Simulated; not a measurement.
# Yb2Cu3S2O2, LDA +U: a self-consistent calculation at fixed positions

Program: an electronic-structure code (development build), plane waves with its own PAW datasets. The cell is a known structure type with other elements put in, at an estimated volume. It was generated, and needn't be a real material.

## Input

Lengths are in Å, energies in eV and positions fractional. Keys for the starting density, mixing and convergence are left out.

```yaml
crystal:
  lattice:
    - [0.0, 3.73640314, 0.0]
    - [3.73640314, 0.0, 0.0]
    - [1.86820108, 1.86820108, -8.68213235]
  atoms:
    - { symbol: Yb, position: [0.5921, 0.5921, 0.8158], spin: 1.0 }
    - { symbol: Yb, position: [0.4079, 0.4079, 0.1842], spin: -1.0 }
    - { symbol: Cu, position: [0.0, 0.0, 0.0], spin: 1.0 }
    - { symbol: S, position: [0.171, 0.171, 0.658] }
    - { symbol: S, position: [0.829, 0.829, 0.342] }
    - { symbol: Cu, position: [0.25, 0.75, 0.5], spin: -1.0 }
    - { symbol: Cu, position: [0.75, 0.25, 0.5], spin: 1.0 }
    - { symbol: O, position: [0.0, 0.5, 0.0] }
    - { symbol: O, position: [0.5, 0.0, 0.0] }
kpoints:
  mp_grid: { grid: [5, 5, 2], shift: [0.0, 0.0, 0.5] }
magnetization:
  spin_polarized: true
scf:
  occupations: { method: methfessel_paxton, width: 0.0902 }
hamiltonian:
  pseudopotentials: { kind: paw }
  xc: lda
  hubbard:
    projectors: all-electron-ortho-atomic
    sites:
      - { species: Cu, l: d, u_eff: 3.22 }
      - { species: O, l: p, u_eff: 0.0 }
    v: [{ species: [Cu, O], l: [d, p], v: 0.55, r_cut: 2.242 }]
basis:
  ecutwfc: 420
```

## Result

- Free energy: -49644.4776 eV per cell, -5516.0531 eV per atom (its zero depends on the PAW datasets)
- Energy extrapolated to zero smearing: -49644.4849 eV per cell
- Valence electrons: 129
- k-points at the start of the run: 25
- Spin: collinear
- Total spin moment of the cell: about 0.1 μB

Electrons near each atom are the smooth valence density's integral over a sphere (radii in Å: Yb 1.40, Cu 1.40, S 1.32, O 0.95). The spheres may overlap, only waves up to 11 Å⁻¹ are summed, and the values aren't ionic charges. The spin moments are the program's own, from other spheres that don't overlap.

| Atom | Electrons | Spin moment, μB |
|---|---|---|
| Yb 1 | 22.17 | 0.17 |
| Yb 2 | 22.17 | 0.17 |
| Cu 3 | 19.92 | -0.15 |
| S 4 | 5.56 | 0.00 |
| S 5 | 5.56 | 0.00 |
| Cu 6 | 19.05 | 0.00 |
| Cu 7 | 19.05 | 0.00 |
| O 8 | 5.72 | -0.03 |
| O 9 | 5.72 | -0.03 |

Long-wave Fourier components of the smooth valence density, as its integral over the cell times exp(-iG·r), in electrons:

| h k l | d, Å | Re | Im |
|---|---|---|---|
| 0 0 1 | 8.682 | 5.59 | 0.00 |
| 0 0 2 | 4.341 | 30.4 | 0.00 |
| 0 1 1 | 3.653 | -11.5 | 0.00 |
| 0 1 0 | 3.653 | -11.5 | 0.00 |
| 1 0 0 | 3.653 | -11.5 | 0.00 |
| 1 0 1 | 3.653 | -11.5 | 0.00 |
| 0 1 2 | 3.139 | 14.7 | 0.00 |
| 0 1 -1 | 3.139 | 14.7 | 0.00 |
| 1 0 2 | 3.139 | 14.7 | 0.00 |
| 1 0 -1 | 3.139 | 14.7 | 0.00 |
| 0 0 3 | 2.894 | -31.3 | 0.00 |
| 1 1 1 | 2.642 | 12.6 | 0.00 |
| 1 -1 0 | 2.642 | 12.6 | 0.00 |
| 0 1 3 | 2.544 | 44.3 | 0.00 |

This state isn't known to be the ground state.
